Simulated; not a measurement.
# Ba2Br2Cl2, PBE: a self-consistent calculation at fixed positions

Program: an electronic-structure code (development build), plane waves with its own PAW datasets. The cell is a known structure type with other elements put in, then strained and with its atoms displaced. It was generated, and needn't be a real material.

## Input

Lengths are in Å, energies in eV and positions fractional. Keys for the starting density, mixing and convergence are left out.

```yaml
crystal:
  lattice:
    - [4.713205, -0.030685, 0.120516]
    - [-0.030685, 4.785488, 0.04295]
    - [0.198926, 0.070894, 7.970009]
  atoms:
    - { symbol: Ba, position: [0.249439, 0.275286, 0.194805], spin: 0.1667 }
    - { symbol: Ba, position: [0.741302, 0.76729, 0.803074], spin: 0.1667 }
    - { symbol: Br, position: [0.255784, 0.269029, 0.656805], spin: 0.1667 }
    - { symbol: Br, position: [0.750977, 0.735675, 0.353683], spin: 0.1667 }
    - { symbol: Cl, position: [0.744738, 0.251732, 0.001174], spin: 0.1667 }
    - { symbol: Cl, position: [0.223401, 0.755172, 0.990702], spin: 0.1667 }
kpoints:
  mp_grid: { grid: [4, 4, 3], shift: [0.0, 0.5, 0.5] }
magnetization:
  spin_polarized: true
scf:
  occupations: { method: fermi_dirac, width: 0.0699 }
hamiltonian:
  pseudopotentials: { kind: paw }
  xc: pbe
basis:
  ecutwfc: 420
total_charge: -1.0
```

## Result

- Free energy: -19627.8026 eV per cell, -3271.3004 eV per atom (its zero depends on the PAW datasets)
- Energy extrapolated to zero smearing: -19627.7568 eV per cell
- Valence electrons: 49
- k-points at the start of the run: 24
- Spin: collinear, with every site's spin moment under 0.01 μB

Electrons near each atom are the smooth valence density's integral over a sphere (radii in Å: Ba 1.40, Br 1.40, Cl 1.28). The spheres may overlap, only waves up to 11 Å⁻¹ are summed, and the values aren't ionic charges.

| Atom | Electrons |
|---|---|
| Ba 1 | 7.51 |
| Ba 2 | 7.52 |
| Br 3 | 6.12 |
| Br 4 | 6.12 |
| Cl 5 | 6.41 |
| Cl 6 | 6.41 |

Long-wave Fourier components of the smooth valence density, as its integral over the cell times exp(-iG·r), in electrons:

| h k l | d, Å | Re | Im |
|---|---|---|---|
| 0 0 1 | 7.961 | 11.1 | 0.60 |
| 0 1 0 | 4.785 | -1.26 | 0.06 |
| 1 0 0 | 4.708 | 0.23 | 0.07 |
| 1 0 1 | 4.146 | -1.94 | -0.65 |
| 0 1 1 | 4.135 | -2.61 | 0.94 |
| 0 1 -1 | 4.068 | 3.63 | -1.53 |
| 0 0 2 | 3.981 | -1.32 | 0.57 |
| 1 0 -1 | 3.966 | 3.01 | 0.16 |
| 1 -1 0 | 3.379 | 7.09 | 0.31 |
| 1 1 0 | 3.333 | -6.90 | 1.75 |
| 1 -1 1 | 3.137 | -9.03 | -0.51 |
| 1 1 1 | 3.130 | 8.33 | 0.78 |
| 1 0 2 | 3.119 | -9.37 | 0.47 |
| 0 1 2 | 3.088 | -10.4 | 0.97 |

This state isn't known to be the ground state.
